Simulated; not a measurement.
# Yb2N2, a composed functional +U: a self-consistent calculation at fixed positions

Program: an electronic-structure code (development build), plane waves with its own PAW datasets. The cell is strained, with displaced atoms. It was generated, and needn't be a real material.

## Input

Lengths are in Å, energies in eV and positions fractional. Keys for the starting density, mixing and convergence are left out.

```yaml
crystal:
  lattice:
    - [-2.455186, -0.064785, 2.304046]
    - [2.448832, -0.008511, 2.297692]
    - [0.056274, 4.846028, -0.073296]
  atoms:
    - { symbol: Yb, position: [0.951215, 0.000603, 0.017603], spin: 1.0 }
    - { symbol: Yb, position: [0.474016, 0.484753, 0.492369], spin: 1.0 }
    - { symbol: "N", position: [0.98896, 0.023277, 0.499496] }
    - { symbol: "N", position: [0.502171, 0.50602, 0.000665] }
kpoints:
  mp_grid: { grid: [5, 5, 4], shift: [0.0, 0.0, 0.5] }
magnetization:
  spin_polarized: true
scf:
  occupations: { method: methfessel_paxton, width: 0.0176 }
hamiltonian:
  pseudopotentials: { kind: paw }
  xc: { exchange: { slater: 0.65, b88: 0.35 }, correlation: pbe }
  hubbard:
    projectors: all-electron-ortho-atomic
    sites: [{ species: Yb, l: f, u_eff: 7.09 }]
basis:
  ecutwfc: 420
```

## Result

- Free energy: -27953.6744 eV per cell, -6988.4186 eV per atom (its zero depends on the PAW datasets)
- Energy extrapolated to zero smearing: -27953.6744 eV per cell
- Valence electrons: 58
- k-points at the start of the run: 50
- Spin: collinear
- Total spin moment of the cell: about 2.0 μB

Electrons near each atom are the smooth valence density's integral over a sphere (radii in Å: Yb 1.40, N 1.02). The spheres may overlap, only waves up to 11 Å⁻¹ are summed, and the values aren't ionic charges. The spin moments are the program's own, from other spheres that don't overlap.

| Atom | Electrons | Spin moment, μB |
|---|---|---|
| Yb 1 | 22.21 | 0.98 |
| Yb 2 | 22.19 | 0.97 |
| N 3 | 4.83 | 0.00 |
| N 4 | 4.83 | 0.00 |

Long-wave Fourier components of the smooth valence density, as its integral over the cell times exp(-iG·r), in electrons:

| h k l | d, Å | Re | Im |
|---|---|---|---|
| 0 0 1 | 4.843 | -0.10 | -3.23 |
| 1 0 0 | 3.358 | -0.58 | 2.74 |
| 0 1 0 | 3.351 | 0.04 | -2.14 |
| 1 0 -1 | 2.811 | 23.2 | 7.96 |
| 0 1 -1 | 2.765 | 24.4 | 2.98 |
| 0 1 1 | 2.747 | 24.1 | 1.05 |
| 1 0 1 | 2.712 | 23.6 | 6.00 |
| 1 -1 0 | 2.451 | 33.2 | 5.94 |
| 0 0 2 | 2.422 | 33.2 | -1.72 |
| 1 1 0 | 2.300 | 30.8 | 7.01 |
| 1 -1 -1 | 2.208 | -1.07 | 4.58 |
| 1 -1 1 | 2.167 | -0.12 | 0.55 |
| 1 1 -1 | 2.103 | -0.75 | 2.45 |
| 1 1 1 | 2.053 | 0.34 | -1.31 |

This state isn't known to be the ground state.
